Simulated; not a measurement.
# Cu2H2, revPBE: a self-consistent calculation at fixed positions

Program: an electronic-structure code (development build), plane waves with its own PAW datasets. The cell is strained, with displaced atoms. It was generated, and needn't be a real material.

## Input

Lengths are in Å, energies in eV and positions fractional. Keys for the starting density, mixing and convergence are left out.

```yaml
crystal:
  lattice:
    - [1.425491, 2.464298, -0.005908]
    - [-1.424366, 2.463649, -0.003691]
    - [-0.003534, -0.008839, 4.513068]
  atoms:
    - { symbol: Cu, position: [0.32211, 0.340051, 0.979667] }
    - { symbol: Cu, position: [0.666899, 0.653858, 0.493692] }
    - { symbol: H, position: [0.347466, 0.327078, 0.372614] }
    - { symbol: H, position: [0.660315, 0.650562, 0.880634] }
kpoints:
  mp_grid: { grid: [7, 7, 4], shift: [0.0, 0.0, 0.0] }
magnetization:
  spin_polarized: false
scf:
  occupations: { method: tetrahedron }
  lower_state_search: "off"
hamiltonian:
  pseudopotentials: { kind: paw }
  xc: revpbe
basis:
  ecutwfc: 420
```

## Result

- Free energy: -13288.9575 eV per cell, -3322.2394 eV per atom (its zero depends on the PAW datasets)
- Valence electrons: 40
- k-points at the start of the run: 99
- Spin: not polarised

Electrons near each atom are the smooth valence density's integral over a sphere (radii in Å: Cu 1.40, H 0.66). The spheres may overlap, only waves up to 11 Å⁻¹ are summed, and the values aren't ionic charges.

| Atom | Electrons |
|---|---|
| Cu 1 | 18.71 |
| Cu 2 | 18.68 |
| H 3 | 0.74 |
| H 4 | 0.75 |

Long-wave Fourier components of the smooth valence density, as the integral over the cell of the density times exp(-iG·r), in electrons:

| h k l | d, Å | Re | Im |
|---|---|---|---|
| 0 0 1 | 4.513 | -0.10 | 1.44 |
| 1 0 0 | 2.467 | -12.9 | -0.41 |
| 0 1 0 | 2.466 | -15.1 | -0.32 |
| 1 1 0 | 2.464 | -13.0 | -0.69 |
| 0 0 2 | 2.256 | 24.4 | 5.15 |
| 1 0 -1 | 2.168 | -0.44 | -20.2 |
| 1 1 -1 | 2.166 | 0.05 | 21.0 |
| 0 1 -1 | 2.165 | -0.73 | -18.8 |
| 0 1 1 | 2.164 | 1.49 | -20.0 |
| 1 0 1 | 2.162 | 2.01 | -21.0 |
| 1 1 1 | 2.159 | -2.18 | 19.8 |
| 1 0 -2 | 1.668 | -10.5 | 1.78 |
| 1 1 -2 | 1.667 | -7.70 | 1.11 |
| 0 1 -2 | 1.665 | -12.0 | 2.15 |

This state isn't known to be the ground state.
